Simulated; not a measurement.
# Fe2O4Ag2, PBE +U: a self-consistent calculation at fixed positions

Program: an electronic-structure code (development build), plane waves with its own PAW datasets. The cell is strained, with displaced atoms. It was generated, and needn't be a real material.

## Input

Lengths are in Å, energies in eV and positions fractional. Keys for the starting density, mixing and convergence are left out.

```yaml
crystal:
  lattice:
    - [1.493274, 2.574061, -0.001556]
    - [-1.524054, 2.591832, -0.004443]
    - [0.011776, -0.014127, 12.346241]
  atoms:
    - { symbol: Fe, position: [0.990425, 0.043988, 0.008649] }
    - { symbol: Fe, position: [0.008082, 0.984915, 0.491849] }
    - { symbol: O, position: [0.328399, 0.351693, 0.09446] }
    - { symbol: O, position: [0.663239, 0.667217, 0.583169] }
    - { symbol: O, position: [0.36174, 0.312569, 0.430682] }
    - { symbol: O, position: [0.675802, 0.704081, 0.913812] }
    - { symbol: Ag, position: [0.34079, 0.352598, 0.251334] }
    - { symbol: Ag, position: [0.635113, 0.682975, 0.749189] }
kpoints:
  mp_grid: { grid: [7, 7, 2], shift: [0.5, 0.5, 0.5] }
magnetization:
  spin_polarized: true
scf:
  occupations: { method: fermi_dirac, width: 0.0136 }
hamiltonian:
  pseudopotentials: { kind: paw }
  xc: pbe
  hubbard:
    projectors: all-electron-ortho-atomic
    sites: [{ species: Fe, l: d, u_eff: 5.21 }]
basis:
  ecutwfc: 420
```

## Result

- Free energy: -26403.3579 eV per cell, -3300.4197 eV per atom (its zero depends on the PAW datasets)
- Energy extrapolated to zero smearing: -26403.3579 eV per cell
- Valence electrons: 94
- k-points at the start of the run: 49
- Spin: collinear
- Total spin moment of the cell: about 0.0 μB

Electrons near each atom are the smooth valence density's integral over a sphere (radii in Å: Fe 1.40, O 0.95, Ag 1.40). The spheres may overlap, only waves up to 11 Å⁻¹ are summed, and the values aren't ionic charges. The spin moments are the program's own, from other spheres that don't overlap.

| Atom | Electrons | Spin moment, μB |
|---|---|---|
| Fe 1 | 15.62 | -3.88 |
| Fe 2 | 16.26 | 3.78 |
| O 3 | 5.78 | -0.24 |
| O 4 | 5.71 | 0.29 |
| O 5 | 5.84 | 0.24 |
| O 6 | 5.68 | -0.31 |
| Ag 7 | 18.23 | -0.01 |
| Ag 8 | 18.19 | -0.01 |

Long-wave Fourier components of the smooth valence density, as its integral over the cell times exp(-iG·r), in electrons:

| h k l | d, Å | Re | Im |
|---|---|---|---|
| 0 0 1 | 12.346 | -0.79 | -1.40 |
| 0 0 2 | 6.173 | 5.73 | -0.81 |
| 0 0 3 | 4.115 | -2.14 | -3.71 |
| 0 0 4 | 3.087 | 39.1 | 0.82 |
| 0 1 0 | 2.619 | 1.58 | -0.19 |
| 1 0 0 | 2.592 | -1.44 | -0.54 |
| 1 1 0 | 2.583 | 3.20 | -0.45 |
| 0 1 -1 | 2.563 | 26.0 | -4.20 |
| 0 1 1 | 2.560 | -26.1 | -1.23 |
| 1 0 1 | 2.537 | -23.0 | -1.07 |
| 1 0 -1 | 2.536 | 25.2 | 3.28 |
| 1 1 -1 | 2.529 | -27.3 | 0.30 |
| 1 1 1 | 2.527 | 25.9 | -4.68 |
| 0 0 5 | 2.469 | -2.53 | -5.43 |

This state isn't known to be the ground state.
